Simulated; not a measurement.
# B4Er2C4, a composed functional: a self-consistent calculation at fixed positions

Program: an electronic-structure code (development build), plane waves with its own PAW datasets. The cell is a slab in vacuum. It was generated, and needn't be a real material.

## Input

Lengths are in Å, energies in eV and positions fractional. Keys for the starting density, mixing and convergence are left out.

```yaml
crystal:
  lattice:
    - [5.280731, 0.0, 0.0]
    - [-0.087704, 5.450914, 0.0]
    - [0.0, 0.0, 13.312628]
  atoms:
    - { symbol: B, position: [0.321668, 0.921399, 0.192924] }
    - { symbol: B, position: [0.113805, 0.398375, 0.204456] }
    - { symbol: B, position: [0.579333, 0.141073, 0.201362] }
    - { symbol: B, position: [0.843334, 0.671766, 0.200076] }
    - { symbol: Er, position: [0.977976, 0.994644, 0.071726] }
    - { symbol: Er, position: [0.487769, 0.503943, 0.072036] }
    - { symbol: C, position: [0.138041, 0.675666, 0.202436] }
    - { symbol: C, position: [0.333487, 0.229253, 0.211274] }
    - { symbol: C, position: [0.83231, 0.362465, 0.190292] }
    - { symbol: C, position: [0.662104, 0.890667, 0.198437] }
kpoints:
  mp_grid: { grid: [4, 4, 1], shift: [0.5, 0.5, 0.0] }
magnetization:
  spin_polarized: false
scf:
  occupations: { method: fermi_dirac, width: 0.0113 }
  lower_state_search: standard
hamiltonian:
  pseudopotentials: { kind: paw }
  xc: { exchange: r2scan, correlation: pbesol }
basis:
  ecutwfc: 500
```

## Result

- Free energy: -25850.9445 eV per cell, -2585.0945 eV per atom (its zero depends on the PAW datasets)
- Energy extrapolated to zero smearing: -25850.9410 eV per cell
- Valence electrons: 72
- k-points at the start of the run: 8
- Spin: not polarised

Electrons near each atom are the smooth valence density's integral over a sphere (radii in Å: B 1.15, Er 1.40, C 1.06). The spheres may overlap, only waves up to 11 Å⁻¹ are summed, and the values aren't ionic charges.

| Atom | Electrons |
|---|---|
| B 1 | 3.24 |
| B 2 | 4.05 |
| B 3 | 4.13 |
| B 4 | 3.64 |
| Er 5 | 20.05 |
| Er 6 | 19.99 |
| C 7 | 4.28 |
| C 8 | 4.44 |
| C 9 | 4.09 |
| C 10 | 4.29 |

Long-wave Fourier components of the smooth valence density, as its integral over the cell times exp(-iG·r), in electrons:

| h k l | d, Å | Re | Im |
|---|---|---|---|
| 0 0 1 | 13.313 | 46.6 | -44.6 |
| 0 0 2 | 6.656 | 4.24 | -45.5 |
| 0 1 0 | 5.451 | -0.11 | 0.31 |
| 1 0 0 | 5.280 | 0.26 | 0.90 |
| 0 1 1 | 5.044 | -0.30 | 1.06 |
| 0 1 -1 | 5.044 | 0.30 | 0.69 |
| 1 0 1 | 4.908 | 0.28 | 1.07 |
| 1 0 -1 | 4.908 | -0.04 | 1.60 |
| 0 0 3 | 4.438 | -9.65 | -22.4 |
| 0 1 2 | 4.217 | 0.82 | 1.52 |
| 0 1 -2 | 4.217 | -0.42 | 1.17 |
| 1 0 2 | 4.137 | 1.16 | 0.96 |
| 1 0 -2 | 4.137 | -1.57 | 1.53 |
| 1 -1 0 | 3.823 | 27.2 | 1.77 |

This state isn't known to be the ground state.
